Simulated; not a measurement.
# CoP, PBE +U with spin-orbit coupling: a self-consistent calculation at fixed positions

Program: an electronic-structure code (development build), plane waves with its own PAW datasets. The cell is a known structure type with other elements put in, at an estimated volume. It was generated, and needn't be a real material.

## Input

Lengths are in Å, energies in eV and positions fractional. Keys for the starting density, mixing and convergence are left out.

```yaml
crystal:
  lattice:
    - [0.0, 2.42439455, 2.42439455]
    - [2.42439455, 0.0, 2.42439455]
    - [2.42439455, 2.42439455, 0.0]
  atoms:
    - { symbol: Co, position: [0.0, 0.0, 0.0] }
    - { symbol: P, position: [0.5, 0.5, 0.5] }
kpoints:
  mp_grid: { grid: [6, 6, 6], shift: [0.0, 0.0, 0.0] }
magnetization:
  noncollinear: true
  spin_orbit: true
scf:
  occupations: { method: fermi_dirac, width: 0.0109 }
hamiltonian:
  pseudopotentials: { kind: paw_fr }
  xc: pbe
  hubbard:
    projectors: all-electron-ortho-atomic
    sites: [{ species: Co, l: d, u_eff: 2.0 }]
basis:
  ecutwfc: 420
```

## Result

- Free energy: -5880.5192 eV per cell, -2940.2596 eV per atom (its zero depends on the PAW datasets)
- Energy extrapolated to zero smearing: -5880.5183 eV per cell
- Valence electrons: 22
- k-points at the start of the run: 16
- Spin: spinor wavefunctions, with every site's spin moment under 0.01 μB

Electrons near each atom are the smooth valence density's integral over a sphere (radii in Å: Co 1.39, P 1.39). The spheres may overlap, only waves up to 11 Å⁻¹ are summed, and the values aren't ionic charges.

| Atom | Electrons |
|---|---|
| Co 1 | 16.75 |
| P 2 | 4.62 |

Eigenvalues of the Hubbard occupation matrices (spin and orbital together):

- Co 1 3d: 0.58 0.58 0.58 0.58 0.94 0.94 0.94 0.94 0.94 0.94

Long-wave Fourier components of the smooth valence density, as its integral over the cell times exp(-iG·r), in electrons:

| h k l | d, Å | Re | Im |
|---|---|---|---|
| 0 0 1 | 2.799 | 10.7 | 0.00 |
| 0 1 0 | 2.799 | 10.7 | 0.00 |
| 1 0 0 | 2.799 | 10.7 | 0.00 |
| 1 1 1 | 2.799 | 10.7 | 0.00 |
| 0 1 1 | 2.424 | 12.0 | 0.00 |
| 1 0 1 | 2.424 | 12.0 | 0.00 |
| 1 1 0 | 2.424 | 12.0 | 0.00 |
| 1 2 1 | 1.714 | 8.26 | 0.00 |
| 2 1 1 | 1.714 | 8.26 | 0.00 |
| 0 1 -1 | 1.714 | 8.26 | 0.00 |
| 1 0 -1 | 1.714 | 8.26 | 0.00 |
| 1 1 2 | 1.714 | 8.26 | 0.00 |
| 1 -1 0 | 1.714 | 8.26 | 0.00 |
| 1 2 2 | 1.462 | 7.06 | 0.00 |

A later search on this cell and these settings reached a state 20 meV per atom lower, so the state above isn't the ground state.
